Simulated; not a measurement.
# Ce2H2Ge2Co2, r2SCAN: a self-consistent calculation at fixed positions

Program: an electronic-structure code (development build), plane waves with its own PAW datasets. The cell matches entry 1533358 of the Crystallography Open Database, at 1.025 times its volume per atom.

## Input

Lengths are in Å, energies in eV and positions fractional. Keys for the starting density, mixing and convergence are left out.

```yaml
crystal:
  lattice:
    - [4.073535, 0.0, 0.0]
    - [0.0, 4.073535, 0.0]
    - [0.0, 0.0, 7.799207]
  atoms:
    - { symbol: Ce, position: [0.25, 0.25, 0.6709] }
    - { symbol: Ce, position: [0.75, 0.75, 0.3291] }
    - { symbol: H, position: [0.25, 0.75, 0.5] }
    - { symbol: H, position: [0.75, 0.25, 0.5] }
    - { symbol: Ge, position: [0.25, 0.25, 0.1643] }
    - { symbol: Ge, position: [0.75, 0.75, 0.8357] }
    - { symbol: Co, position: [0.75, 0.25, 0.0] }
    - { symbol: Co, position: [0.25, 0.75, 0.0] }
kpoints:
  mp_grid: { grid: [5, 5, 3], shift: [0.5, 0.5, 0.0] }
magnetization:
  spin_polarized: false
scf:
  occupations: { method: fermi_dirac }
  lower_state_search: standard
hamiltonian:
  pseudopotentials: { kind: paw }
  xc: r2scan
basis:
  ecutwfc: 500
```

## Result

- Free energy: -32084.7212 eV per cell, -4010.5902 eV per atom (its zero depends on the PAW datasets)
- Energy extrapolated to zero smearing: -32084.5441 eV per cell
- Valence electrons: 88
- k-points at the start of the run: 12
- Spin: not polarised

Electrons near each atom are the smooth valence density's integral over a sphere (radii in Å: Ce 1.40, H 0.66, Ge 1.40, Co 1.39). The spheres may overlap, only waves up to 11 Å⁻¹ are summed, and the values aren't ionic charges.

| Atom | Electrons |
|---|---|
| Ce 1 | 9.25 |
| Ce 2 | 9.25 |
| H 3 | 0.67 |
| H 4 | 0.67 |
| Ge 5 | 13.19 |
| Ge 6 | 13.19 |
| Co 7 | 16.71 |
| Co 8 | 16.71 |

Long-wave Fourier components of the smooth valence density, as its integral over the cell times exp(-iG·r), in electrons:

| h k l | d, Å | Re | Im |
|---|---|---|---|
| 0 0 1 | 7.799 | 34.3 | 0.00 |
| 0 0 2 | 3.900 | 12.2 | 0.00 |
| 0 1 1 | 3.611 | -7.93 | 0.00 |
| 0 1 -1 | 3.611 | 7.93 | 0.00 |
| 1 0 1 | 3.611 | -7.93 | 0.00 |
| 1 0 -1 | 3.611 | 7.93 | 0.00 |
| 1 1 0 | 2.880 | -1.09 | 0.00 |
| 1 -1 0 | 2.880 | 1.09 | 0.00 |
| 0 1 2 | 2.817 | -23.1 | 0.00 |
| 0 1 -2 | 2.817 | 23.1 | 0.00 |
| 1 0 2 | 2.817 | -23.1 | 0.00 |
| 1 0 -2 | 2.817 | 23.1 | 0.00 |
| 1 1 1 | 2.702 | 16.7 | 0.00 |
| 1 1 -1 | 2.702 | 16.7 | 0.00 |

This state isn't known to be the ground state.
